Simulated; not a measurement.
# Ce4Sb4Pt4, PBE: a self-consistent calculation at fixed positions

Program: an electronic-structure code (development build), plane waves with its own PAW datasets. The cell is a slab in vacuum. It was generated, and needn't be a real material.

## Input

Lengths are in Å, energies in eV and positions fractional. Keys for the starting density, mixing and convergence are left out.

```yaml
crystal:
  lattice:
    - [4.597144, 0.0, 0.0]
    - [-0.167811, -16.716212, 0.0]
    - [0.0, 0.0, 11.629401]
  atoms:
    - { symbol: Ce, position: [0.749761, 0.021507, 0.154039] }
    - { symbol: Ce, position: [0.781234, 0.474643, 0.177821] }
    - { symbol: Sb, position: [0.300004, 0.096098, 0.068313] }
    - { symbol: Sb, position: [0.26781, 0.605258, 0.255822] }
    - { symbol: Sb, position: [0.202671, 0.369553, 0.073347] }
    - { symbol: Sb, position: [0.193493, 0.884055, 0.295151] }
    - { symbol: Pt, position: [0.343693, 0.150112, 0.302034] }
    - { symbol: Pt, position: [0.329829, 0.666946, 0.066705] }
    - { symbol: Pt, position: [0.17987, 0.334477, 0.247551] }
    - { symbol: Pt, position: [0.245946, 0.837224, 0.084294] }
    - { symbol: Ce, position: [0.765229, 0.239564, 0.137247] }
    - { symbol: Ce, position: [0.737853, 0.754197, 0.157314] }
kpoints:
  mp_grid: { grid: [4, 1, 1], shift: [0.5, 0.5, 0.0] }
magnetization:
  spin_polarized: false
scf:
  occupations: { method: fermi_dirac }
  lower_state_search: "off"
hamiltonian:
  pseudopotentials: { kind: paw }
  xc: pbe
basis:
  ecutwfc: 420
```

## Result

- Free energy: -102329.3715 eV per cell, -8527.4476 eV per atom (its zero depends on the PAW datasets)
- Energy extrapolated to zero smearing: -102328.8315 eV per cell
- Valence electrons: 180
- k-points at the start of the run: 2
- Spin: not polarised

Electrons near each atom are the smooth valence density's integral over a sphere (radii in Å: Ce 1.40, Sb 1.40, Pt 1.40). The spheres may overlap, only waves up to 11 Å⁻¹ are summed, and the values aren't ionic charges.

| Atom | Electrons |
|---|---|
| Ce 1 | 9.40 |
| Ce 2 | 9.29 |
| Sb 3 | 13.33 |
| Sb 4 | 13.21 |
| Sb 5 | 13.83 |
| Sb 6 | 13.05 |
| Pt 7 | 16.70 |
| Pt 8 | 17.04 |
| Pt 9 | 17.35 |
| Pt 10 | 16.96 |
| Ce 11 | 9.31 |
| Ce 12 | 9.41 |

Long-wave Fourier components of the smooth valence density, as the integral over the cell of the density times exp(-iG·r), in electrons:

| h k l | d, Å | Re | Im |
|---|---|---|---|
| 0 1 0 | 16.716 | 4.41 | -2.77 |
| 0 0 1 | 11.629 | 71.3 | -127 |
| 0 1 1 | 9.546 | -8.67 | 6.74 |
| 0 1 -1 | 9.546 | 4.46 | 9.65 |
| 0 2 0 | 8.358 | -21.5 | -0.12 |
| 0 2 1 | 6.787 | -9.98 | 14.4 |
| 0 2 -1 | 6.787 | -13.2 | -11.4 |
| 0 0 2 | 5.815 | -31.1 | -61.0 |
| 0 3 0 | 5.572 | 3.25 | -10.1 |
| 0 1 2 | 5.492 | 12.9 | 18.4 |
| 0 1 -2 | 5.492 | -2.93 | 6.93 |
| 0 3 1 | 5.025 | 14.3 | -20.5 |
| 0 3 -1 | 5.025 | 11.4 | -22.3 |
| 0 2 2 | 4.773 | 3.39 | 5.97 |

This state isn't known to be the ground state. Spin polarisation was switched off, and a magnetic state may lie much lower.
